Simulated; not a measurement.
# O12Ba4Mo2Fe2, PBE +U: a self-consistent calculation at fixed positions

Program: an electronic-structure code (development build), plane waves with its own PAW datasets. The cell is a known structure type with other elements put in, at an estimated volume. It was generated, and needn't be a real material.

## Input

Lengths are in Å, energies in eV and positions fractional. Keys for the starting density, mixing and convergence are left out.

```yaml
crystal:
  lattice:
    - [4.06091135, 4.06091135, 8.1218227]
    - [8.1218227, 4.06091135, 4.06091135]
    - [4.06091135, 8.1218227, 4.06091135]
  atoms:
    - { symbol: O, position: [0.368, 0.896, 0.368] }
    - { symbol: O, position: [0.868, 0.396, 0.868] }
    - { symbol: O, position: [0.368, 0.368, 0.896] }
    - { symbol: O, position: [0.868, 0.868, 0.396] }
    - { symbol: O, position: [0.132, 0.604, 0.132] }
    - { symbol: O, position: [0.632, 0.104, 0.632] }
    - { symbol: O, position: [0.132, 0.132, 0.604] }
    - { symbol: O, position: [0.632, 0.632, 0.104] }
    - { symbol: O, position: [0.396, 0.868, 0.868] }
    - { symbol: O, position: [0.896, 0.368, 0.368] }
    - { symbol: O, position: [0.104, 0.632, 0.632] }
    - { symbol: O, position: [0.604, 0.132, 0.132] }
    - { symbol: Ba, position: [0.125, 0.125, 0.125] }
    - { symbol: Ba, position: [0.625, 0.625, 0.625] }
    - { symbol: Ba, position: [0.375, 0.375, 0.375] }
    - { symbol: Ba, position: [0.875, 0.875, 0.875] }
    - { symbol: Mo, position: [0.25, 0.25, 0.25], spin: 2.0 }
    - { symbol: Mo, position: [0.75, 0.75, 0.75], spin: -2.0 }
    - { symbol: Fe, position: [0.0, 0.0, 0.0], spin: 4.0 }
    - { symbol: Fe, position: [0.5, 0.5, 0.5], spin: -4.0 }
kpoints:
  mp_grid: { grid: [4, 4, 4], shift: [0.0, 0.0, 0.0] }
magnetization:
  spin_polarized: true
scf:
  occupations: { method: fermi_dirac }
hamiltonian:
  pseudopotentials: { kind: paw }
  xc: pbe
  hubbard:
    projectors: all-electron-ortho-atomic
    sites: [{ species: Fe, l: d, u: 3.06, j: 0.52 }]
basis:
  ecutwfc: 420
```

## Result

- Free energy: -49494.4217 eV per cell, -2474.7211 eV per atom (its zero depends on the PAW datasets)
- Energy extrapolated to zero smearing: -49494.4160 eV per cell
- Valence electrons: 172
- k-points at the start of the run: 36 (the crystal's symmetry wasn't imposed)
- Spin: collinear
- Total spin moment of the cell: about 0.0 μB

Electrons near each atom are the smooth valence density's integral over a sphere (radii in Å: O 0.95, Ba 1.40, Mo 1.40, Fe 1.40). The spheres may overlap, only waves up to 11 Å⁻¹ are summed, and the values aren't ionic charges. The spin moments are the program's own, from other spheres that don't overlap.

| Atom | Electrons | Spin moment, μB |
|---|---|---|
| O 1 | 5.72 | -0.04 |
| O 2 | 5.72 | 0.03 |
| O 3 | 5.72 | -0.03 |
| O 4 | 5.72 | 0.03 |
| O 5 | 5.72 | 0.03 |
| O 6 | 5.72 | -0.04 |
| O 7 | 5.72 | 0.03 |
| O 8 | 5.72 | -0.03 |
| O 9 | 5.72 | 0.04 |
| O 10 | 5.72 | -0.03 |
| O 11 | 5.72 | -0.03 |
| O 12 | 5.72 | 0.04 |
| Ba 13 | 7.41 | 0.00 |
| Ba 14 | 7.41 | 0.00 |
| Ba 15 | 7.41 | 0.00 |
| Ba 16 | 7.41 | 0.00 |
| Mo 17 | 13.84 | 0.00 |
| Mo 18 | 13.84 | 0.00 |
| Fe 19 | 15.33 | 3.45 |
| Fe 20 | 15.33 | -3.45 |

Long-wave Fourier components of the smooth valence density, as its integral over the cell times exp(-iG·r), in electrons:

| h k l | d, Å | Re | Im |
|---|---|---|---|
| 0 1 0 | 4.898 | -0.03 | 0.00 |
| 1 0 0 | 4.898 | 0.03 | 0.00 |
| 2 2 2 | 4.689 | 0.49 | 0.00 |
| 0 1 1 | 4.689 | 0.51 | 0.00 |
| 1 0 1 | 4.689 | 0.51 | 0.00 |
| 1 1 0 | 4.689 | 0.54 | 0.00 |
| 1 2 1 | 4.061 | 44.7 | 0.00 |
| 2 1 1 | 4.061 | 44.7 | 0.00 |
| 1 1 2 | 4.061 | 44.8 | 0.00 |
| 1 2 2 | 3.727 | 0.03 | 0.00 |
| 2 1 2 | 3.727 | -0.03 | 0.00 |
| 2 3 2 | 3.126 | -0.03 | 0.00 |
| 3 2 2 | 3.126 | 0.03 | 0.00 |
| 1 -1 0 | 2.872 | 31.9 | 0.00 |

This state isn't known to be the ground state.
